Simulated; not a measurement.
# Re2Mn2Pt7, PBE: a self-consistent calculation at fixed positions

Program: an electronic-structure code (development build), plane waves with its own PAW datasets. The cell is a crystal's, with a point defect. It was generated, and needn't be a real material.

## Input

Lengths are in Å, energies in eV and positions fractional. Keys for the starting density, mixing and convergence are left out.

```yaml
crystal:
  lattice:
    - [5.714281, -0.047258, 0.005153]
    - [-0.055422, 6.646566, -0.037216]
    - [-0.285862, -0.031123, 5.915985]
  atoms:
    - { symbol: Re, position: [0.965831, 0.165827, 0.25349] }
    - { symbol: Re, position: [0.016737, 0.850023, 0.738098] }
    - { symbol: Mn, position: [0.475389, 0.675562, 0.270754] }
    - { symbol: Mn, position: [0.504575, 0.305863, 0.761779] }
    - { symbol: Pt, position: [0.160142, 0.121206, 0.943635] }
    - { symbol: Pt, position: [0.766109, 0.106896, 0.562269] }
    - { symbol: Pt, position: [0.790819, 0.907413, 0.079488] }
    - { symbol: Pt, position: [0.222487, 0.896881, 0.41786] }
    - { symbol: Pt, position: [0.714533, 0.371114, 0.105803] }
    - { symbol: Pt, position: [0.759809, 0.616236, 0.600569] }
    - { symbol: Pt, position: [0.232668, 0.620988, 0.920443] }
kpoints:
  mp_grid: { grid: [3, 3, 3], shift: [0.5, 0.0, 0.0] }
magnetization:
  spin_polarized: false
scf:
  occupations: { method: fermi_dirac }
  lower_state_search: "off"
hamiltonian:
  pseudopotentials: { kind: paw }
  xc: pbe
basis:
  ecutwfc: 420
```

## Result

- Free energy: -117177.4716 eV per cell, -10652.4974 eV per atom (its zero depends on the PAW datasets)
- Energy extrapolated to zero smearing: -117177.1801 eV per cell
- Valence electrons: 186
- k-points at the start of the run: 14
- Spin: not polarised

Electrons near each atom are the smooth valence density's integral over a sphere (radii in Å: Re 1.40, Mn 1.40, Pt 1.40). The spheres may overlap, only waves up to 11 Å⁻¹ are summed, and the values aren't ionic charges.

| Atom | Electrons |
|---|---|
| Re 1 | 15.03 |
| Re 2 | 14.83 |
| Mn 3 | 14.66 |
| Mn 4 | 14.55 |
| Pt 5 | 17.48 |
| Pt 6 | 17.32 |
| Pt 7 | 17.31 |
| Pt 8 | 17.25 |
| Pt 9 | 17.26 |
| Pt 10 | 17.06 |
| Pt 11 | 17.07 |

Long-wave Fourier components of the smooth valence density, as its integral over the cell times exp(-iG·r), in electrons:

| h k l | d, Å | Re | Im |
|---|---|---|---|
| 0 1 0 | 6.646 | 19.1 | 6.33 |
| 0 0 1 | 5.916 | 11.8 | 3.34 |
| 1 0 0 | 5.707 | 13.6 | 16.9 |
| 0 1 -1 | 4.444 | -10.6 | -5.17 |
| 0 1 1 | 4.394 | -6.09 | -17.9 |
| 1 -1 0 | 4.367 | 16.7 | -7.37 |
| 1 1 0 | 4.293 | 49.5 | -4.30 |
| 1 0 -1 | 4.208 | -1.99 | -15.6 |
| 1 0 1 | 4.013 | 10.6 | -8.79 |
| 1 -1 -1 | 3.563 | -19.9 | 3.21 |
| 1 1 -1 | 3.548 | 34.0 | 21.0 |
| 1 -1 1 | 3.466 | 39.0 | 15.2 |
| 1 1 1 | 3.406 | -34.4 | -0.41 |
| 0 2 0 | 3.323 | -9.77 | -14.0 |

This state isn't known to be the ground state.
